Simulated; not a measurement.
# ZnF4, r2SCAN: a self-consistent calculation at fixed positions

Program: an electronic-structure code (development build), plane waves with its own PAW datasets. The system is an isolated atom, molecule or cluster in a periodic box.

## Input

Lengths are in Å, energies in eV and positions fractional. Keys for the starting density, mixing and convergence are left out.

```yaml
crystal:
  lattice:
    - [10.799873, 0.0, 0.0]
    - [0.0, 10.87109, 0.0]
    - [0.0, 0.0, 10.627487]
  atoms:
    - { symbol: Zn, position: [0.481119695, 0.474951411, 0.490809685] }
    - { symbol: F, position: [0.378312459, 0.494307899, 0.615550995] }
    - { symbol: F, position: [0.621687541, 0.416715025, 0.544066438] }
    - { symbol: F, position: [0.508785909, 0.624165862, 0.420444988] }
    - { symbol: F, position: [0.414632473, 0.375834138, 0.384449005] }
kpoints:
  mp_grid: { grid: [1, 1, 1], shift: [0.0, 0.0, 0.0] }
magnetization:
  spin_polarized: false
scf:
  occupations: { method: fermi_dirac }
  lower_state_search: "off"
hamiltonian:
  pseudopotentials: { kind: paw }
  xc: r2scan
basis:
  ecutwfc: 500
```

## Result

- Free energy: -6557.5295 eV per cell, -1311.5059 eV per atom (its zero depends on the PAW datasets)
- Energy extrapolated to zero smearing: -6557.3337 eV per cell
- Valence electrons: 40
- k-points at the start of the run: 1
- Spin: not polarised

Electrons near each atom are the smooth valence density's integral over a sphere (radii in Å: Zn 1.40, F 0.96). The spheres may overlap, only waves up to 11 Å⁻¹ are summed, and the values aren't ionic charges.

| Atom | Electrons |
|---|---|
| Zn 1 | 13.20 |
| F 2 | 6.61 |
| F 3 | 6.62 |
| F 4 | 6.57 |
| F 5 | 6.63 |

Long-wave Fourier components of the smooth valence density, as its integral over the cell times exp(-iG·r), in electrons:

| h k l | d, Å | Re | Im |
|---|---|---|---|
| 0 1 0 | 10.871 | -33.9 | -5.47 |
| 1 0 0 | 10.800 | -34.0 | -4.49 |
| 0 0 1 | 10.627 | -34.3 | -2.07 |
| 1 1 0 | 7.662 | 28.0 | 7.73 |
| 1 -1 0 | 7.662 | 29.4 | 0.47 |
| 0 1 1 | 7.599 | 29.3 | 4.51 |
| 0 1 -1 | 7.599 | 29.1 | 4.51 |
| 1 0 1 | 7.575 | 29.0 | 5.69 |
| 1 0 -1 | 7.575 | 29.7 | -0.64 |
| 1 1 1 | 6.215 | -25.5 | -4.32 |
| 1 1 -1 | 6.215 | -24.2 | -6.38 |
| 1 -1 1 | 6.215 | -25.3 | -2.93 |
| 1 -1 -1 | 6.215 | -24.9 | 4.05 |
| 0 2 0 | 5.436 | 19.5 | 9.27 |

This state isn't known to be the ground state.
